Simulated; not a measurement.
# NaBr, PBE: a self-consistent calculation at fixed positions

Program: an electronic-structure code (development build), plane waves with its own PAW datasets. The cell is strained, with displaced atoms. It was generated, and needn't be a real material.

## Input

Lengths are in Å, energies in eV and positions fractional. Keys for the starting density, mixing and convergence are left out.

```yaml
crystal:
  lattice:
    - [-0.064956, 3.055442, 3.109144]
    - [2.985818, 0.014243, 3.029946]
    - [3.074606, 3.065032, -0.074545]
  atoms:
    - { symbol: Na, position: [0.000484, 0.042452, 0.9407] }
    - { symbol: Br, position: [0.506008, 0.455411, 0.479986] }
kpoints:
  mp_grid: { grid: [5, 5, 5], shift: [0.0, 0.5, 0.0] }
magnetization:
  spin_polarized: false
scf:
  occupations: { method: fermi_dirac }
  lower_state_search: "off"
hamiltonian:
  pseudopotentials: { kind: paw }
  xc: pbe
basis:
  ecutwfc: 420
```

## Result

- Free energy: -4272.7174 eV per cell, -2136.3587 eV per atom (its zero depends on the PAW datasets)
- Energy extrapolated to zero smearing: -4272.7174 eV per cell
- Valence electrons: 16
- k-points at the start of the run: 63
- Spin: not polarised

Electrons near each atom are the smooth valence density's integral over a sphere (radii in Å: Na 1.40, Br 1.40). The spheres may overlap, only waves up to 11 Å⁻¹ are summed, and the values aren't ionic charges.

| Atom | Electrons |
|---|---|
| Na 1 | 8.19 |
| Br 2 | 6.10 |

Long-wave Fourier components of the smooth valence density, as the integral over the cell of the density times exp(-iG·r), in electrons:

| h k l | d, Å | Re | Im |
|---|---|---|---|
| 0 0 1 | 3.615 | 2.74 | 2.11 |
| 1 0 0 | 3.600 | 3.21 | 0.13 |
| 1 1 1 | 3.501 | 3.52 | -0.63 |
| 0 1 0 | 3.479 | 3.22 | -2.90 |
| 1 1 0 | 3.104 | 9.46 | -1.06 |
| 0 1 1 | 3.060 | 9.40 | 1.89 |
| 1 0 1 | 3.053 | 9.20 | 2.68 |
| 1 0 -1 | 2.235 | 6.59 | -2.32 |
| 2 1 1 | 2.179 | 6.70 | 0.93 |
| 0 1 -1 | 2.175 | 5.64 | -3.20 |
| 1 1 2 | 2.170 | 6.00 | 3.11 |
| 1 -1 0 | 2.153 | 6.44 | 1.13 |
| 1 2 1 | 2.127 | 6.31 | -0.30 |
| 1 1 -1 | 1.893 | 3.60 | -3.12 |

This state isn't known to be the ground state.
